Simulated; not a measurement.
# SrGa4, r2SCAN: a self-consistent calculation at fixed positions

Program: an electronic-structure code (development build), plane waves with its own PAW datasets. The cell is a slab in vacuum. It was generated, and needn't be a real material.

## Input

Lengths are in Å, energies in eV and positions fractional. Keys for the starting density, mixing and convergence are left out.

```yaml
crystal:
  lattice:
    - [9.98646, 0.0, 0.0]
    - [-1.027553, -5.97379, 0.0]
    - [0.0, 0.0, 8.775369]
  atoms:
    - { symbol: Sr, position: [0.811732, 0.093744, 0.095088] }
    - { symbol: Ga, position: [0.140149, 0.356908, 0.137207] }
    - { symbol: Ga, position: [0.495547, 0.813164, 0.0736] }
    - { symbol: Ga, position: [0.659019, 0.528389, 0.044958] }
    - { symbol: Ga, position: [0.954683, 0.633997, 0.156516] }
kpoints:
  mp_grid: { grid: [2, 3, 1], shift: [0.5, 0.0, 0.0] }
magnetization:
  spin_polarized: false
scf:
  occupations: { method: fermi_dirac }
  lower_state_search: "off"
hamiltonian:
  pseudopotentials: { kind: paw }
  xc: r2scan
basis:
  ecutwfc: 500
```

## Result

- Free energy: -18710.8026 eV per cell, -3742.1605 eV per atom (its zero depends on the PAW datasets)
- Energy extrapolated to zero smearing: -18710.6752 eV per cell
- Valence electrons: 62
- k-points at the start of the run: 3
- Spin: not polarised

Electrons near each atom are the smooth valence density's integral over a sphere (radii in Å: Sr 1.40, Ga 1.40). The spheres may overlap, only waves up to 11 Å⁻¹ are summed, and the values aren't ionic charges.

| Atom | Electrons |
|---|---|
| Sr 1 | 7.93 |
| Ga 2 | 11.59 |
| Ga 3 | 11.65 |
| Ga 4 | 11.75 |
| Ga 5 | 11.72 |

Long-wave Fourier components of the smooth valence density, as its integral over the cell times exp(-iG·r), in electrons:

| h k l | d, Å | Re | Im |
|---|---|---|---|
| 1 0 0 | 9.842 | 4.03 | 12.3 |
| 0 0 1 | 8.775 | 45.0 | -33.5 |
| 1 0 1 | 6.550 | -0.39 | 1.49 |
| 1 0 -1 | 6.550 | -5.72 | 21.2 |
| 0 1 0 | 5.974 | -15.8 | 8.24 |
| 1 -1 0 | 5.540 | -0.87 | 9.64 |
| 0 1 1 | 4.938 | -7.22 | 16.0 |
| 0 1 -1 | 4.938 | -13.8 | -2.48 |
| 2 0 0 | 4.921 | 8.76 | -9.49 |
| 1 1 0 | 4.761 | -14.5 | -11.1 |
| 1 -1 1 | 4.685 | 6.57 | 10.8 |
| 1 -1 -1 | 4.685 | -4.82 | 5.14 |
| 0 0 2 | 4.388 | 12.2 | -41.0 |
| 2 0 1 | 4.292 | 2.11 | -15.5 |

This state isn't known to be the ground state.
